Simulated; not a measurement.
# Cd2Ti2O6, r2SCAN: a self-consistent calculation at fixed positions

Program: an electronic-structure code (development build), plane waves with its own PAW datasets. The cell matches entry 1010902 of the Crystallography Open Database, at 0.993 times its volume per atom.

## Input

Lengths are in Å, energies in eV and positions fractional. Keys for the starting density, mixing and convergence are left out.

```yaml
crystal:
  lattice:
    - [3.74096744, 3.74096744, 0.0]
    - [3.74096744, -3.74096744, 0.0]
    - [0.0, 0.0, 3.74096744]
  atoms:
    - { symbol: Cd, position: [0.0, 0.0, 0.0] }
    - { symbol: Cd, position: [0.5, 0.5, 0.0] }
    - { symbol: Ti, position: [0.0, 0.5, 0.5] }
    - { symbol: Ti, position: [0.5, 0.0, 0.5] }
    - { symbol: O, position: [0.0, 0.0, 0.5] }
    - { symbol: O, position: [0.5, 0.5, 0.5] }
    - { symbol: O, position: [0.25, 0.25, 0.0] }
    - { symbol: O, position: [0.75, 0.75, 0.0] }
    - { symbol: O, position: [0.25, 0.75, 0.0] }
    - { symbol: O, position: [0.75, 0.25, 0.0] }
kpoints:
  mp_grid: { grid: [4, 4, 5], shift: [0.5, 0.5, 0.0] }
magnetization:
  spin_polarized: true
scf:
  occupations: { method: fermi_dirac }
hamiltonian:
  pseudopotentials: { kind: paw }
  xc: r2scan
basis:
  ecutwfc: 500
```

## Result

- Free energy: -24942.7052 eV per cell, -2494.2705 eV per atom (its zero depends on the PAW datasets)
- Energy extrapolated to zero smearing: -24942.6080 eV per cell
- Valence electrons: 100
- k-points at the start of the run: 9
- Spin: collinear
- Total spin moment of the cell: about 3.0 μB

Electrons near each atom are the smooth valence density's integral over a sphere (radii in Å: Cd 1.40, Ti 1.40, O 0.95). The spheres may overlap, only waves up to 11 Å⁻¹ are summed, and the values aren't ionic charges. The spin moments are the program's own, from other spheres that don't overlap.

| Atom | Electrons | Spin moment, μB |
|---|---|---|
| Cd 1 | 20.92 | 0.00 |
| Cd 2 | 20.92 | 0.00 |
| Ti 3 | 10.27 | 1.36 |
| Ti 4 | 10.27 | 1.36 |
| O 5 | 5.85 | -0.02 |
| O 6 | 5.85 | -0.02 |
| O 7 | 5.84 | -0.02 |
| O 8 | 5.84 | -0.02 |
| O 9 | 5.84 | -0.02 |
| O 10 | 5.84 | -0.02 |

Long-wave Fourier components of the smooth valence density, as the integral over the cell of the density times exp(-iG·r), in electrons:

| h k l | d, Å | Re | Im |
|---|---|---|---|
| 0 0 1 | 3.741 | 23.7 | 0.00 |
| 1 1 0 | 3.741 | 23.7 | 0.00 |
| 1 -1 0 | 3.741 | 23.7 | 0.00 |
| 0 2 0 | 2.645 | 29.1 | 0.00 |
| 1 1 1 | 2.645 | 29.1 | 0.00 |
| 1 1 -1 | 2.645 | 29.1 | 0.00 |
| 1 -1 1 | 2.645 | 29.1 | 0.00 |
| 1 -1 -1 | 2.645 | 29.1 | 0.00 |
| 2 0 0 | 2.645 | 29.1 | 0.00 |
| 0 2 1 | 2.160 | -10.6 | 0.00 |
| 0 2 -1 | 2.160 | -10.6 | 0.00 |
| 2 0 1 | 2.160 | -10.6 | 0.00 |
| 2 0 -1 | 2.160 | -10.6 | 0.00 |
| 0 0 2 | 1.871 | 42.7 | 0.00 |

This state isn't known to be the ground state.
